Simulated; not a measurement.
# Nd2Ir4, a composed functional: a self-consistent calculation at fixed positions

Program: an electronic-structure code (development build), plane waves with its own PAW datasets. The cell is a known structure type with other elements put in, at an estimated volume. It was generated, and needn't be a real material.

## Input

Lengths are in Å, energies in eV and positions fractional. Keys for the starting density, mixing and convergence are left out.

```yaml
crystal:
  lattice:
    - [0.0, 3.823051, 3.823051]
    - [3.823051, 0.0, 3.823051]
    - [3.823051, 3.823051, 0.0]
  atoms:
    - { symbol: Nd, position: [0.0, 0.0, 0.0] }
    - { symbol: Nd, position: [0.25, 0.25, 0.25] }
    - { symbol: Ir, position: [0.625, 0.625, 0.625] }
    - { symbol: Ir, position: [0.125, 0.625, 0.625] }
    - { symbol: Ir, position: [0.625, 0.625, 0.125] }
    - { symbol: Ir, position: [0.625, 0.125, 0.625] }
kpoints:
  mp_grid: { grid: [4, 4, 4], shift: [0.0, 0.0, 0.0] }
magnetization:
  spin_polarized: false
scf:
  occupations: { method: fermi_dirac }
  lower_state_search: "off"
hamiltonian:
  pseudopotentials: { kind: paw }
  xc: { exchange: { b88: 0.41, rpw86: 0.59 }, correlation: pbe }
basis:
  ecutwfc: 420
```

## Result

- Free energy: -62743.2944 eV per cell, -10457.2157 eV per atom (its zero depends on the PAW datasets)
- Energy extrapolated to zero smearing: -62742.8092 eV per cell
- Valence electrons: 96
- k-points at the start of the run: 8
- Spin: not polarised

Electrons near each atom are the smooth valence density's integral over a sphere (radii in Å: Nd 1.40, Ir 1.40). The spheres may overlap, only waves up to 11 Å⁻¹ are summed, and the values aren't ionic charges.

| Atom | Electrons |
|---|---|
| Nd 1 | 11.65 |
| Nd 2 | 11.65 |
| Ir 3 | 16.06 |
| Ir 4 | 16.06 |
| Ir 5 | 16.06 |
| Ir 6 | 16.06 |

Long-wave Fourier components of the smooth valence density, as its integral over the cell times exp(-iG·r), in electrons:

| h k l | d, Å | Re | Im |
|---|---|---|---|
| 0 1 0 | 4.415 | -9.05 | 9.05 |
| 1 0 0 | 4.415 | -9.05 | 9.05 |
| 0 0 1 | 4.415 | -9.05 | 9.05 |
| 1 1 1 | 4.415 | -9.05 | -9.05 |
| 1 -1 0 | 2.703 | 11.1 | 0.00 |
| 0 1 -1 | 2.703 | 11.1 | 0.00 |
| 1 0 -1 | 2.703 | 11.1 | 0.00 |
| 1 2 1 | 2.703 | 11.1 | 0.00 |
| 2 1 1 | 2.703 | 11.1 | 0.00 |
| 1 1 2 | 2.703 | 11.1 | 0.00 |
| 1 2 0 | 2.305 | 14.5 | 14.5 |
| 1 -1 1 | 2.305 | 14.5 | -14.5 |
| 1 -1 -1 | 2.305 | 14.5 | 14.5 |
| 2 1 0 | 2.305 | 14.5 | 14.5 |

This state isn't known to be the ground state.
